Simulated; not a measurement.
# InCs2Cl5Na, r2SCAN: a self-consistent calculation at fixed positions

Program: an electronic-structure code (development build), plane waves with its own PAW datasets. The cell is a crystal's, with a point defect. It was generated, and needn't be a real material.

## Input

Lengths are in Å, energies in eV and positions fractional. Keys for the starting density, mixing and convergence are left out.

```yaml
crystal:
  lattice:
    - [0.008064, 5.236512, 5.273339]
    - [5.230765, 0.030062, 5.251341]
    - [5.223426, 5.207174, 0.037402]
  atoms:
    - { symbol: In, position: [0.469762, 0.505992, 0.519323] }
    - { symbol: Cs, position: [0.236537, 0.266644, 0.243796] }
    - { symbol: Cs, position: [0.767234, 0.698359, 0.747864] }
    - { symbol: Cl, position: [0.272233, 0.721606, 0.274654] }
    - { symbol: Cl, position: [0.227204, 0.789347, 0.748029] }
    - { symbol: Cl, position: [0.709843, 0.265379, 0.730983] }
    - { symbol: Cl, position: [0.249955, 0.241151, 0.751549] }
    - { symbol: Cl, position: [0.715662, 0.739949, 0.273345] }
    - { symbol: Na, position: [0.015182, 0.973345, 0.012114] }
kpoints:
  mp_grid: { grid: [3, 3, 3], shift: [0.0, 0.0, 0.5] }
magnetization:
  spin_polarized: false
scf:
  occupations: { method: fermi_dirac, width: 0.0726 }
  lower_state_search: "off"
hamiltonian:
  pseudopotentials: { kind: paw }
  xc: r2scan
total_charge: -2
basis:
  ecutwfc: 500
```

## Result

- Free energy: -23891.3147 eV per cell, -2654.5905 eV per atom (its zero depends on the PAW datasets)
- Energy extrapolated to zero smearing: -23891.2832 eV per cell
- Valence electrons: 77
- k-points at the start of the run: 14
- Spin: not polarised

Electrons near each atom are the smooth valence density's integral over a sphere (radii in Å: In 1.40, Cs 1.40, Cl 1.28, Na 1.40). The spheres may overlap, only waves up to 11 Å⁻¹ are summed, and the values aren't ionic charges.

| Atom | Electrons |
|---|---|
| In 1 | 11.84 |
| Cs 2 | 6.72 |
| Cs 3 | 6.72 |
| Cl 4 | 6.40 |
| Cl 5 | 6.33 |
| Cl 6 | 6.36 |
| Cl 7 | 6.33 |
| Cl 8 | 6.33 |
| Na 9 | 8.47 |

Long-wave Fourier components of the smooth valence density, as its integral over the cell times exp(-iG·r), in electrons:

| h k l | d, Å | Re | Im |
|---|---|---|---|
| 1 1 1 | 6.062 | -3.88 | 5.31 |
| 1 0 0 | 6.049 | -4.34 | -8.83 |
| 0 1 0 | 6.015 | -6.02 | 6.91 |
| 0 0 1 | 6.004 | -5.29 | 6.61 |
| 1 1 0 | 5.243 | 12.6 | -0.34 |
| 0 1 1 | 5.223 | 23.7 | -1.09 |
| 1 0 1 | 5.207 | 13.0 | 0.02 |
| 2 1 1 | 3.716 | 11.7 | -0.48 |
| 1 2 1 | 3.706 | 19.3 | 4.31 |
| 1 0 -1 | 3.695 | 19.5 | 0.57 |
| 1 1 2 | 3.688 | 20.0 | -0.08 |
| 1 -1 0 | 3.687 | 19.6 | -2.38 |
| 0 1 -1 | 3.674 | 10.7 | 0.25 |
| 2 2 1 | 3.171 | -2.51 | 2.30 |

This state isn't known to be the ground state.
